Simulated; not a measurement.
# Yb4Ge4B4, PBE: a self-consistent calculation at fixed positions

Program: an electronic-structure code (development build), plane waves with its own PAW datasets. The cell is a known structure type with other elements put in, at an estimated volume. It was generated, and needn't be a real material.

## Input

Lengths are in Å, energies in eV and positions fractional. Keys for the starting density, mixing and convergence are left out.

```yaml
crystal:
  lattice:
    - [6.36006, 0.0, 0.0]
    - [0.0, 3.995117, 0.0]
    - [0.0, 0.0, 7.175763]
  atoms:
    - { symbol: Yb, position: [0.99007, 0.25, 0.68997] }
    - { symbol: Yb, position: [0.50993, 0.75, 0.18997] }
    - { symbol: Yb, position: [0.49007, 0.25, 0.81003] }
    - { symbol: Yb, position: [0.00993, 0.75, 0.31003] }
    - { symbol: Ge, position: [0.2106, 0.25, 0.1148] }
    - { symbol: Ge, position: [0.2894, 0.75, 0.6148] }
    - { symbol: Ge, position: [0.7106, 0.25, 0.3852] }
    - { symbol: Ge, position: [0.7894, 0.75, 0.8852] }
    - { symbol: B, position: [0.33885, 0.25, 0.43805] }
    - { symbol: B, position: [0.16115, 0.75, 0.93805] }
    - { symbol: B, position: [0.83885, 0.25, 0.06195] }
    - { symbol: B, position: [0.66115, 0.75, 0.56195] }
kpoints:
  mp_grid: { grid: [3, 5, 3], shift: [0.0, 0.0, 0.5] }
magnetization:
  spin_polarized: false
scf:
  occupations: { method: fermi_dirac }
  lower_state_search: "off"
hamiltonian:
  pseudopotentials: { kind: paw }
  xc: pbe
basis:
  ecutwfc: 420
```

## Result

- Free energy: -72981.7197 eV per cell, -6081.8100 eV per atom (its zero depends on the PAW datasets)
- Energy extrapolated to zero smearing: -72981.5494 eV per cell
- Valence electrons: 164
- k-points at the start of the run: 12
- Spin: not polarised

Electrons near each atom are the smooth valence density's integral over a sphere (radii in Å: Yb 1.40, Ge 1.40, B 1.15). The spheres may overlap, only waves up to 11 Å⁻¹ are summed, and the values aren't ionic charges.

| Atom | Electrons |
|---|---|
| Yb 1 | 22.28 |
| Yb 2 | 22.28 |
| Yb 3 | 22.28 |
| Yb 4 | 22.28 |
| Ge 5 | 13.25 |
| Ge 6 | 13.25 |
| Ge 7 | 13.25 |
| Ge 8 | 13.25 |
| B 9 | 2.53 |
| B 10 | 2.53 |
| B 11 | 2.53 |
| B 12 | 2.53 |

Long-wave Fourier components of the smooth valence density, as its integral over the cell times exp(-iG·r), in electrons:

| h k l | d, Å | Re | Im |
|---|---|---|---|
| 1 0 1 | 4.760 | -16.8 | 0.00 |
| 1 0 -1 | 4.760 | -16.8 | 0.00 |
| 0 0 2 | 3.588 | -42.4 | 0.00 |
| 0 1 1 | 3.491 | 36.1 | 0.00 |
| 0 1 -1 | 3.491 | -36.1 | 0.00 |
| 2 0 0 | 3.180 | 29.7 | 0.00 |
| 1 0 2 | 3.125 | -31.9 | 0.00 |
| 1 0 -2 | 3.125 | 31.9 | 0.00 |
| 1 1 1 | 3.060 | -25.7 | 0.00 |
| 1 1 -1 | 3.060 | -25.7 | 0.00 |
| 1 -1 1 | 3.060 | 25.7 | 0.00 |
| 1 -1 -1 | 3.060 | 25.7 | 0.00 |
| 2 0 1 | 2.907 | -17.7 | 0.00 |
| 2 0 -1 | 2.907 | 17.7 | 0.00 |

This state isn't known to be the ground state.
